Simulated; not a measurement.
# CeBi2Ni2, PBE +U: a self-consistent calculation at fixed positions

Program: an electronic-structure code (development build), plane waves with its own PAW datasets. The cell is a known structure type with other elements put in, at an estimated volume. It was generated, and needn't be a real material.

## Input

Lengths are in Å, energies in eV and positions fractional. Keys for the starting density, mixing and convergence are left out.

```yaml
crystal:
  lattice:
    - [4.6420743, 0.0, 0.0]
    - [-2.32103715, 4.02015667, 0.0]
    - [0.0, 0.0, 7.62377714]
  atoms:
    - { symbol: Ce, position: [0.0, 0.0, 0.0], spin: 1.0 }
    - { symbol: Bi, position: [0.6667, 0.3333, 0.24992] }
    - { symbol: Bi, position: [0.3333, 0.6667, 0.75008] }
    - { symbol: Ni, position: [0.6667, 0.3333, 0.6276], spin: -2.0 }
    - { symbol: Ni, position: [0.3333, 0.6667, 0.3724], spin: 2.0 }
kpoints:
  mp_grid: { grid: [5, 5, 3], shift: [0.0, 0.0, 0.0] }
magnetization:
  spin_polarized: true
scf:
  occupations: { method: fermi_dirac, width: 0.0125 }
hamiltonian:
  pseudopotentials: { kind: paw }
  xc: pbe
  hubbard:
    projectors: all-electron-ortho-atomic
    sites: [{ species: Ce, l: f, u_eff: 7.43 }]
basis:
  ecutwfc: 420
```

## Result

- Free energy: -43047.2267 eV per cell, -8609.4453 eV per atom (its zero depends on the PAW datasets)
- Energy extrapolated to zero smearing: -43047.2254 eV per cell
- Valence electrons: 78
- k-points at the start of the run: 24
- Spin: collinear
- Total spin moment of the cell: about 1.3 μB

Electrons near each atom are the smooth valence density's integral over a sphere (radii in Å: Ce 1.40, Bi 1.40, Ni 1.38). The spheres may overlap, only waves up to 11 Å⁻¹ are summed, and the values aren't ionic charges. The spin moments are the program's own, from other spheres that don't overlap.

| Atom | Electrons | Spin moment, μB |
|---|---|---|
| Ce 1 | 9.25 | 1.04 |
| Bi 2 | 12.90 | 0.00 |
| Bi 3 | 12.90 | 0.00 |
| Ni 4 | 17.14 | 0.11 |
| Ni 5 | 17.14 | 0.11 |

Eigenvalues of the Hubbard occupation matrices (spin up; spin down):

- Ce 1 4f: 0.00 0.00 0.00 0.00 0.01 0.01 1.00; 0.00 0.00 0.00 0.00 0.00 0.00 0.00

Long-wave Fourier components of the smooth valence density, as its integral over the cell times exp(-iG·r), in electrons:

| h k l | d, Å | Re | Im |
|---|---|---|---|
| 0 0 1 | 7.624 | -13.8 | 0.00 |
| 1 0 0 | 4.020 | -18.8 | 0.00 |
| 0 1 0 | 4.020 | -18.8 | 0.00 |
| 1 -1 0 | 4.020 | -18.8 | 0.00 |
| 0 0 2 | 3.812 | -14.3 | 0.00 |
| 1 0 1 | 3.556 | 13.7 | 0.00 |
| 1 0 -1 | 3.556 | 18.0 | 0.00 |
| 0 1 1 | 3.556 | 18.0 | 0.00 |
| 0 1 -1 | 3.556 | 13.7 | 0.00 |
| 1 -1 1 | 3.556 | 18.0 | 0.00 |
| 1 -1 -1 | 3.556 | 13.8 | 0.00 |
| 0 1 2 | 2.766 | -11.0 | 0.00 |
| 0 1 -2 | 2.766 | 34.2 | 0.00 |
| 1 0 2 | 2.766 | 34.2 | 0.00 |

This state isn't known to be the ground state. An open f shell has many self-consistent states, and a run often ends in a higher one.
